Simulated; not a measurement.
# Ni2Te2, r2SCAN: a self-consistent calculation at fixed positions

Program: an electronic-structure code (development build), plane waves with its own PAW datasets. The cell is a known structure type with other elements put in, at an estimated volume. It was generated, and needn't be a real material.

## Input

Lengths are in Å, energies in eV and positions fractional. Keys for the starting density, mixing and convergence are left out.

```yaml
crystal:
  lattice:
    - [5.62432467, 2.81216234, 2.81216234]
    - [2.81216234, 5.62432467, 2.81216234]
    - [2.81216234, 2.81216234, 5.62432467]
  atoms:
    - { symbol: Ni, position: [0.0, 0.0, 0.0], spin: 2.0 }
    - { symbol: Ni, position: [0.5, 0.5, 0.5], spin: 2.0 }
    - { symbol: Te, position: [0.25, 0.25, 0.25] }
    - { symbol: Te, position: [0.75, 0.75, 0.75] }
kpoints:
  mp_grid: { grid: [5, 5, 5], shift: [0.0, 0.0, 0.0] }
magnetization:
  spin_polarized: true
scf:
  occupations: { method: fermi_dirac }
hamiltonian:
  pseudopotentials: { kind: paw }
  xc: r2scan
basis:
  ecutwfc: 500
```

## Result

- Free energy: -25680.1725 eV per cell, -6420.0431 eV per atom (its zero depends on the PAW datasets)
- Energy extrapolated to zero smearing: -25680.1413 eV per cell
- Valence electrons: 68
- k-points at the start of the run: 63 (the crystal's symmetry wasn't imposed)
- Spin: collinear
- Total spin moment of the cell: about 0.0 μB

Electrons near each atom are the smooth valence density's integral over a sphere (radii in Å: Ni 1.38, Te 1.40). The spheres may overlap, only waves up to 11 Å⁻¹ are summed, and the values aren't ionic charges. The spin moments are the program's own, from other spheres that don't overlap.

| Atom | Electrons | Spin moment, μB |
|---|---|---|
| Ni 1 | 17.13 | -1.07 |
| Ni 2 | 17.13 | 1.07 |
| Te 3 | 14.13 | 0.00 |
| Te 4 | 14.13 | 0.00 |

Long-wave Fourier components of the smooth valence density, as the integral over the cell of the density times exp(-iG·r), in electrons:

| h k l | d, Å | Re | Im |
|---|---|---|---|
| 2 2 2 | 3.247 | 8.07 | 0.00 |
| 0 1 1 | 3.247 | 8.05 | 0.00 |
| 1 0 1 | 3.247 | 8.05 | 0.00 |
| 1 1 0 | 3.247 | 8.05 | 0.00 |
| 1 2 1 | 2.812 | 43.9 | 0.00 |
| 2 1 1 | 2.812 | 43.9 | 0.00 |
| 1 1 2 | 2.812 | 43.9 | 0.00 |
| 3 3 2 | 1.988 | 32.8 | 0.00 |
| 2 3 3 | 1.988 | 32.8 | 0.00 |
| 3 2 3 | 1.988 | 32.8 | 0.00 |
| 1 0 -1 | 1.988 | 32.8 | 0.00 |
| 1 -1 0 | 1.988 | 32.8 | 0.00 |
| 0 1 -1 | 1.988 | 32.8 | 0.00 |
| 3 4 3 | 1.696 | 8.74 | 0.00 |

This state isn't known to be the ground state.
